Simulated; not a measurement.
# AgOSr3, PBE: a self-consistent calculation at fixed positions

Program: an electronic-structure code (development build), plane waves with its own PAW datasets. The cell is a known structure type with other elements put in, then strained and with its atoms displaced. It was generated, and needn't be a real material.

## Input

Lengths are in Å, energies in eV and positions fractional. Keys for the starting density, mixing and convergence are left out.

```yaml
crystal:
  lattice:
    - [5.011666, 0.010258, 0.042273]
    - [0.010258, 5.000637, 0.012004]
    - [0.042273, 0.012004, 5.085939]
  atoms:
    - { symbol: Ag, position: [0.016712, 0.960055, 0.9879] }
    - { symbol: O, position: [0.505762, 0.49204, 0.483711] }
    - { symbol: Sr, position: [0.015369, 0.511676, 0.486634] }
    - { symbol: Sr, position: [0.479686, 0.01698, 0.467301] }
    - { symbol: Sr, position: [0.478612, 0.460765, 0.01765] }
kpoints:
  mp_grid: { grid: [4, 4, 4], shift: [0.5, 0.0, 0.5] }
magnetization:
  spin_polarized: false
scf:
  occupations: { method: fermi_dirac }
  lower_state_search: "off"
hamiltonian:
  pseudopotentials: { kind: paw }
  xc: pbe
basis:
  ecutwfc: 420
```

## Result

- Free energy: -18793.3641 eV per cell, -3758.6728 eV per atom (its zero depends on the PAW datasets)
- Energy extrapolated to zero smearing: -18793.3199 eV per cell
- Valence electrons: 55
- k-points at the start of the run: 32
- Spin: not polarised

Electrons near each atom are the smooth valence density's integral over a sphere (radii in Å: Ag 1.40, O 0.95, Sr 1.40). The spheres may overlap, only waves up to 11 Å⁻¹ are summed, and the values aren't ionic charges.

| Atom | Electrons |
|---|---|
| Ag 1 | 18.00 |
| O 2 | 5.68 |
| Sr 3 | 8.12 |
| Sr 4 | 8.14 |
| Sr 5 | 8.13 |

Long-wave Fourier components of the smooth valence density, as its integral over the cell times exp(-iG·r), in electrons:

| h k l | d, Å | Re | Im |
|---|---|---|---|
| 0 0 1 | 5.085 | 3.81 | -2.21 |
| 1 0 0 | 5.011 | 3.71 | -4.08 |
| 0 1 0 | 5.001 | 3.37 | 1.80 |
| 1 0 1 | 3.600 | 13.3 | 1.67 |
| 0 1 1 | 3.574 | 12.8 | 4.09 |
| 0 1 -1 | 3.557 | 13.9 | 1.11 |
| 1 1 0 | 3.547 | 13.1 | 4.95 |
| 1 0 -1 | 3.540 | 13.5 | -4.01 |
| 1 -1 0 | 3.533 | 12.7 | -7.08 |
| 1 1 1 | 2.930 | 20.7 | 3.96 |
| 1 -1 1 | 2.913 | 20.1 | -2.32 |
| 1 -1 -1 | 2.890 | 19.8 | -4.62 |
| 1 1 -1 | 2.889 | 20.2 | 1.41 |
| 0 0 2 | 2.543 | 25.5 | 3.80 |

This state isn't known to be the ground state.
